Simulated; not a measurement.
# Y4F4O4, r2SCAN: a self-consistent calculation at fixed positions

Program: an electronic-structure code (development build), plane waves with its own PAW datasets. The cell is strained, with displaced atoms. It was generated, and needn't be a real material.

## Input

Lengths are in Å, energies in eV and positions fractional. Keys for the starting density, mixing and convergence are left out.

```yaml
crystal:
  lattice:
    - [5.754631, 3.308635, -0.122684]
    - [-2.013443, 3.473583, -0.015631]
    - [1.829446, 1.021699, 6.42932]
  atoms:
    - { symbol: "Y", position: [0.290227, 0.555291, 0.73571] }
    - { symbol: "Y", position: [0.728535, 0.03293, 0.7243] }
    - { symbol: "Y", position: [0.239603, 0.973392, 0.288724] }
    - { symbol: "Y", position: [0.72238, 0.495976, 0.28237] }
    - { symbol: F, position: [0.143035, 0.496057, 0.093101] }
    - { symbol: F, position: [0.626898, 0.995665, 0.137919] }
    - { symbol: F, position: [0.364695, 0.999725, 0.868028] }
    - { symbol: F, position: [0.858245, 0.49226, 0.888223] }
    - { symbol: O, position: [0.352684, 0.505301, 0.342546] }
    - { symbol: O, position: [0.861873, 0.996061, 0.316145] }
    - { symbol: O, position: [0.101691, 0.010472, 0.649652] }
    - { symbol: O, position: [0.618223, 0.500242, 0.667228] }
kpoints:
  mp_grid: { grid: [3, 5, 3], shift: [0.0, 0.0, 0.5] }
magnetization:
  spin_polarized: false
scf:
  occupations: { method: fermi_dirac }
  lower_state_search: "off"
hamiltonian:
  pseudopotentials: { kind: paw }
  xc: r2scan
basis:
  ecutwfc: 500
```

## Result

- Free energy: -20977.3087 eV per cell, -1748.1091 eV per atom (its zero depends on the PAW datasets)
- Energy extrapolated to zero smearing: -20977.3087 eV per cell
- Valence electrons: 96
- k-points at the start of the run: 23
- Spin: not polarised

Electrons near each atom are the smooth valence density's integral over a sphere (radii in Å: Y 1.40, F 0.96, O 0.95). The spheres may overlap, only waves up to 11 Å⁻¹ are summed, and the values aren't ionic charges.

| Atom | Electrons |
|---|---|
| Y 1 | 8.93 |
| Y 2 | 8.85 |
| Y 3 | 8.87 |
| Y 4 | 8.82 |
| F 5 | 6.75 |
| F 6 | 6.77 |
| F 7 | 6.80 |
| F 8 | 6.73 |
| O 9 | 5.75 |
| O 10 | 5.70 |
| O 11 | 5.66 |
| O 12 | 5.82 |

Long-wave Fourier components of the smooth valence density, as the integral over the cell of the density times exp(-iG·r), in electrons:

| h k l | d, Å | Re | Im |
|---|---|---|---|
| 0 0 1 | 6.467 | 1.63 | 0.28 |
| 1 0 0 | 6.349 | -4.20 | 0.05 |
| 1 0 1 | 5.385 | 1.50 | -1.92 |
| 0 1 0 | 4.015 | 0.12 | 1.59 |
| 1 0 -1 | 3.986 | 0.38 | 1.53 |
| 0 1 -1 | 3.423 | -2.76 | 0.77 |
| 0 1 1 | 3.399 | -1.31 | -1.53 |
| 1 -1 0 | 3.395 | -3.47 | 1.70 |
| 1 1 0 | 3.392 | 4.82 | -0.17 |
| 1 0 2 | 3.297 | 7.43 | -3.33 |
| 2 0 1 | 3.250 | -1.66 | 4.19 |
| 0 0 2 | 3.233 | -28.5 | 1.75 |
| 1 -1 1 | 3.230 | -16.2 | -0.91 |
| 1 1 1 | 3.207 | -15.9 | 2.94 |

This state isn't known to be the ground state.
